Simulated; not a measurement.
# Ba2Fe4S6, PBE: a self-consistent calculation at fixed positions

Program: an electronic-structure code (development build), plane waves with its own PAW datasets. The cell is disordered. It was generated, and needn't be a real material.

## Input

Lengths are in Å, energies in eV and positions fractional. Keys for the starting density, mixing and convergence are left out.

```yaml
crystal:
  lattice:
    - [5.575163, -0.760172, -0.548963]
    - [-0.377868, 6.795903, 0.94523]
    - [-0.81667, -0.932637, 7.098625]
  atoms:
    - { symbol: Ba, position: [0.548274, 0.23562, 0.33885], spin: 0.0 }
    - { symbol: Ba, position: [0.994478, 0.350273, 0.005347], spin: 0.0 }
    - { symbol: Fe, position: [0.180966, 0.710136, 0.737377], spin: 4.0 }
    - { symbol: Fe, position: [0.59021, 0.531946, 0.700094], spin: 4.0 }
    - { symbol: Fe, position: [0.781772, 0.914339, 0.61743], spin: 4.0 }
    - { symbol: Fe, position: [0.103834, 0.86297, 0.388562], spin: 4.0 }
    - { symbol: S, position: [0.197697, 0.509741, 0.44074], spin: 0.0 }
    - { symbol: S, position: [0.447954, 0.656953, 0.219018], spin: 0.0 }
    - { symbol: S, position: [0.14777, 0.877091, 0.043239], spin: 0.0 }
    - { symbol: S, position: [0.132018, 0.222696, 0.633962], spin: 0.0 }
    - { symbol: S, position: [0.513859, 0.119423, 0.753439], spin: 0.0 }
    - { symbol: S, position: [0.747531, 0.925891, 0.12835], spin: 0.0 }
kpoints:
  mp_grid: { grid: [4, 3, 3], shift: [0.5, 0.5, 0.0] }
magnetization:
  spin_polarized: true
scf:
  occupations: { method: fermi_dirac, width: 0.1125 }
hamiltonian:
  pseudopotentials: { kind: paw }
  xc: pbe
basis:
  ecutwfc: 420
```

## Result

- Free energy: -35231.2748 eV per cell, -2935.9396 eV per atom (its zero depends on the PAW datasets)
- Energy extrapolated to zero smearing: -35231.0453 eV per cell
- Valence electrons: 120
- k-points at the start of the run: 18
- Spin: collinear
- Total spin moment of the cell: about 12.3 μB

Electrons near each atom are the smooth valence density's integral over a sphere (radii in Å: Ba 1.40, Fe 1.40, S 1.32). The spheres may overlap, only waves up to 11 Å⁻¹ are summed, and the values aren't ionic charges. The spin moments are the program's own, from other spheres that don't overlap.

| Atom | Electrons | Spin moment, μB |
|---|---|---|
| Ba 1 | 7.42 | -0.03 |
| Ba 2 | 7.41 | -0.01 |
| Fe 3 | 15.05 | 2.96 |
| Fe 4 | 15.03 | 3.03 |
| Fe 5 | 15.05 | 3.00 |
| Fe 6 | 15.13 | 2.96 |
| S 7 | 5.34 | 0.02 |
| S 8 | 5.23 | 0.08 |
| S 9 | 5.19 | 0.06 |
| S 10 | 5.26 | 0.02 |
| S 11 | 5.22 | -0.01 |
| S 12 | 5.20 | 0.02 |

Long-wave Fourier components of the smooth valence density, as its integral over the cell times exp(-iG·r), in electrons:

| h k l | d, Å | Re | Im |
|---|---|---|---|
| 0 0 1 | 7.072 | -23.0 | 19.5 |
| 0 1 0 | 6.730 | 5.30 | 24.1 |
| 1 0 0 | 5.436 | 6.74 | -5.59 |
| 0 1 -1 | 4.938 | 1.06 | 1.09 |
| 0 1 1 | 4.815 | -13.5 | -19.7 |
| 1 0 -1 | 4.774 | 6.53 | 4.54 |
| 1 -1 0 | 4.720 | 4.25 | -4.37 |
| 1 -1 -1 | 4.226 | -7.45 | 2.29 |
| 1 0 1 | 3.960 | -6.71 | -5.91 |
| 1 1 0 | 3.865 | 24.8 | 18.5 |
| 1 -1 1 | 3.682 | -16.2 | 9.34 |
| 1 1 -1 | 3.629 | -6.65 | -15.7 |
| 0 0 2 | 3.536 | -18.1 | -12.8 |
| 0 2 0 | 3.365 | 0.20 | 13.1 |

This state isn't known to be the ground state.
